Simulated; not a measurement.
# Br6WTe2, BLYP: a self-consistent calculation at fixed positions

Program: an electronic-structure code (development build), plane waves with its own PAW datasets. The cell is a known structure type with other elements put in, then strained and with its atoms displaced. It was generated, and needn't be a real material.

## Input

Lengths are in Å, energies in eV and positions fractional. Keys for the starting density, mixing and convergence are left out.

```yaml
crystal:
  lattice:
    - [-0.011072, 4.853458, 4.787604]
    - [4.999442, -0.107135, 4.883666]
    - [4.961762, 4.91184, -0.069454]
  atoms:
    - { symbol: Br, position: [0.76923, 0.26074, 0.234518] }
    - { symbol: Br, position: [0.241815, 0.737418, 0.260256] }
    - { symbol: Br, position: [0.262804, 0.743676, 0.74824] }
    - { symbol: Br, position: [0.739126, 0.240374, 0.752022] }
    - { symbol: Br, position: [0.24323, 0.262612, 0.763175] }
    - { symbol: Br, position: [0.742414, 0.733227, 0.253527] }
    - { symbol: W, position: [0.488751, 0.513312, 0.503421] }
    - { symbol: Te, position: [0.258455, 0.254001, 0.250457] }
    - { symbol: Te, position: [0.759075, 0.757714, 0.735859] }
kpoints:
  mp_grid: { grid: [3, 3, 3], shift: [0.0, 0.0, 0.0] }
magnetization:
  spin_polarized: false
scf:
  occupations: { method: gaussian, width: 0.0401 }
  lower_state_search: "off"
hamiltonian:
  pseudopotentials: { kind: paw }
  xc: blyp
basis:
  ecutwfc: 420
```

## Result

- Free energy: -41170.8519 eV per cell, -4574.5391 eV per atom (its zero depends on the PAW datasets)
- Energy extrapolated to zero smearing: -41170.8486 eV per cell
- Valence electrons: 88
- k-points at the start of the run: 14
- Spin: not polarised

Electrons near each atom are the smooth valence density's integral over a sphere (radii in Å: Br 1.40, W 1.40, Te 1.40). The spheres may overlap, only waves up to 11 Å⁻¹ are summed, and the values aren't ionic charges.

| Atom | Electrons |
|---|---|
| Br 1 | 6.06 |
| Br 2 | 6.14 |
| Br 3 | 6.16 |
| Br 4 | 6.11 |
| Br 5 | 6.15 |
| Br 6 | 6.22 |
| W 7 | 12.67 |
| Te 8 | 13.85 |
| Te 9 | 13.85 |

Long-wave Fourier components of the smooth valence density, as its integral over the cell times exp(-iG·r), in electrons:

| h k l | d, Å | Re | Im |
|---|---|---|---|
| 0 1 0 | 5.786 | -12.8 | 0.86 |
| 0 0 1 | 5.728 | -12.1 | 0.20 |
| 1 0 0 | 5.636 | -11.2 | -0.80 |
| 1 1 1 | 5.619 | -12.4 | 0.31 |
| 0 1 1 | 4.986 | -4.99 | -1.79 |
| 1 0 1 | 4.934 | -4.87 | 0.09 |
| 1 1 0 | 4.868 | -4.91 | 1.74 |
| 0 1 -1 | 3.525 | 22.2 | -3.98 |
| 1 -1 0 | 3.524 | 22.2 | 1.90 |
| 1 2 1 | 3.492 | 22.2 | -1.31 |
| 1 1 2 | 3.490 | 22.0 | -1.28 |
| 1 0 -1 | 3.474 | 22.0 | -0.16 |
| 2 1 1 | 3.408 | 21.9 | -4.34 |
| 0 2 1 | 3.019 | -7.61 | 1.41 |

This state isn't known to be the ground state.
